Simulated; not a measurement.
# Sr4Mg8, r2SCAN: a self-consistent calculation at fixed positions

Program: an electronic-structure code (development build), plane waves with its own PAW datasets. The cell is a crystal's, with a point defect. It was generated, and needn't be a real material.

## Input

Lengths are in Å, energies in eV and positions fractional. Keys for the starting density, mixing and convergence are left out.

```yaml
crystal:
  lattice:
    - [6.411415, 0.050951, -0.084498]
    - [-3.161583, 5.569382, 0.018619]
    - [-0.136205, -0.043982, 9.992602]
  atoms:
    - { symbol: Sr, position: [0.307141, 0.638262, 0.057492] }
    - { symbol: Sr, position: [0.677549, 0.285243, 0.554581] }
    - { symbol: Mg, position: [0.339478, 0.659712, 0.415346] }
    - { symbol: Sr, position: [0.630829, 0.329801, 0.954363] }
    - { symbol: Mg, position: [0.960198, 0.997106, 0.993545] }
    - { symbol: Mg, position: [0.958422, 0.968543, 0.471564] }
    - { symbol: Mg, position: [0.829928, 0.676977, 0.227968] }
    - { symbol: Mg, position: [0.15739, 0.809514, 0.748088] }
    - { symbol: Mg, position: [0.320829, 0.188444, 0.258874] }
    - { symbol: Mg, position: [0.121194, 0.246545, 0.752149] }
    - { symbol: Mg, position: [0.82792, 0.194455, 0.257576] }
    - { symbol: Sr, position: [0.646794, 0.828926, 0.759286] }
kpoints:
  mp_grid: { grid: [3, 3, 2], shift: [0.5, 0.0, 0.0] }
magnetization:
  spin_polarized: false
scf:
  occupations: { method: fermi_dirac }
  lower_state_search: "off"
hamiltonian:
  pseudopotentials: { kind: paw }
  xc: r2scan
basis:
  ecutwfc: 500
```

## Result

- Free energy: -29629.9323 eV per cell, -2469.1610 eV per atom (its zero depends on the PAW datasets)
- Energy extrapolated to zero smearing: -29629.7802 eV per cell
- Valence electrons: 120
- k-points at the start of the run: 10
- Spin: not polarised

Electrons near each atom are the smooth valence density's integral over a sphere (radii in Å: Sr 1.40, Mg 1.40). The spheres may overlap, only waves up to 11 Å⁻¹ are summed, and the values aren't ionic charges.

| Atom | Electrons |
|---|---|
| Sr 1 | 8.03 |
| Sr 2 | 8.01 |
| Mg 3 | 8.68 |
| Sr 4 | 8.05 |
| Mg 5 | 8.96 |
| Mg 6 | 8.87 |
| Mg 7 | 8.86 |
| Mg 8 | 8.88 |
| Mg 9 | 8.85 |
| Mg 10 | 8.94 |
| Mg 11 | 8.86 |
| Sr 12 | 8.17 |

Long-wave Fourier components of the smooth valence density, as its integral over the cell times exp(-iG·r), in electrons:

| h k l | d, Å | Re | Im |
|---|---|---|---|
| 0 0 1 | 9.990 | 1.49 | -4.10 |
| 1 0 0 | 5.599 | 12.5 | 2.48 |
| 0 1 0 | 5.594 | 12.0 | -1.42 |
| 1 -1 0 | 5.524 | 11.0 | 4.02 |
| 0 0 2 | 4.995 | -11.9 | 6.05 |
| 1 0 -1 | 4.943 | -4.91 | -1.47 |
| 0 1 -1 | 4.898 | 1.54 | -5.71 |
| 1 -1 -1 | 4.873 | 6.76 | -0.66 |
| 0 1 1 | 4.864 | -6.50 | 5.50 |
| 1 0 1 | 4.828 | 5.85 | 2.39 |
| 1 -1 1 | 4.796 | 0.92 | -3.59 |
| 1 0 -2 | 3.779 | -8.35 | 6.03 |
| 0 1 -2 | 3.741 | -0.19 | -0.45 |
| 1 -1 -2 | 3.740 | 3.50 | 0.34 |

This state isn't known to be the ground state.
